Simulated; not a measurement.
# Ba3VO, a composed functional: a self-consistent calculation at fixed positions

Program: an electronic-structure code (development build), plane waves with its own PAW datasets. The cell is a known structure type with other elements put in, at an estimated volume. It was generated, and needn't be a real material.

## Input

Lengths are in Å, energies in eV and positions fractional. Keys for the starting density, mixing and convergence are left out.

```yaml
crystal:
  lattice:
    - [5.27836359, 0.0, 0.0]
    - [0.0, 5.27836359, 0.0]
    - [0.0, 0.0, 5.27836359]
  atoms:
    - { symbol: Ba, position: [0.5, 0.0, 0.0] }
    - { symbol: Ba, position: [0.0, 0.5, 0.0] }
    - { symbol: Ba, position: [0.0, 0.0, 0.5] }
    - { symbol: V, position: [0.5, 0.5, 0.5] }
    - { symbol: O, position: [0.0, 0.0, 0.0] }
kpoints:
  mp_grid: { grid: [4, 4, 4], shift: [0.0, 0.0, 0.0] }
magnetization:
  spin_polarized: false
scf:
  occupations: { method: fermi_dirac }
  lower_state_search: "off"
hamiltonian:
  pseudopotentials: { kind: paw }
  xc: { exchange: { rpw86: 0.56, b88: 0.44 }, correlation: vwn5 }
basis:
  ecutwfc: 420
```

## Result

- Free energy: -21698.2670 eV per cell, -4339.6534 eV per atom (its zero depends on the PAW datasets)
- Energy extrapolated to zero smearing: -21698.0912 eV per cell
- Valence electrons: 49
- k-points at the start of the run: 10
- Spin: not polarised

Electrons near each atom are the smooth valence density's integral over a sphere (radii in Å: Ba 1.40, V 1.40, O 0.95). The spheres may overlap, only waves up to 11 Å⁻¹ are summed, and the values aren't ionic charges.

| Atom | Electrons |
|---|---|
| Ba 1 | 7.48 |
| Ba 2 | 7.48 |
| Ba 3 | 7.48 |
| V 4 | 11.77 |
| O 5 | 5.71 |

Long-wave Fourier components of the smooth valence density, as its integral over the cell times exp(-iG·r), in electrons:

| h k l | d, Å | Re | Im |
|---|---|---|---|
| 0 0 1 | 5.278 | 1.26 | 0.00 |
| 0 1 0 | 5.278 | 1.26 | 0.00 |
| 1 0 0 | 5.278 | 1.26 | 0.00 |
| 0 1 1 | 3.732 | 9.93 | 0.00 |
| 0 1 -1 | 3.732 | 9.93 | 0.00 |
| 1 0 1 | 3.732 | 9.93 | 0.00 |
| 1 0 -1 | 3.732 | 9.93 | 0.00 |
| 1 1 0 | 3.732 | 9.93 | 0.00 |
| 1 -1 0 | 3.732 | 9.93 | 0.00 |
| 1 1 1 | 3.047 | -14.3 | 0.00 |
| 1 1 -1 | 3.047 | -14.3 | 0.00 |
| 1 -1 1 | 3.047 | -14.3 | 0.00 |
| 1 -1 -1 | 3.047 | -14.3 | 0.00 |
| 0 0 2 | 2.639 | 19.8 | 0.00 |

This state isn't known to be the ground state.
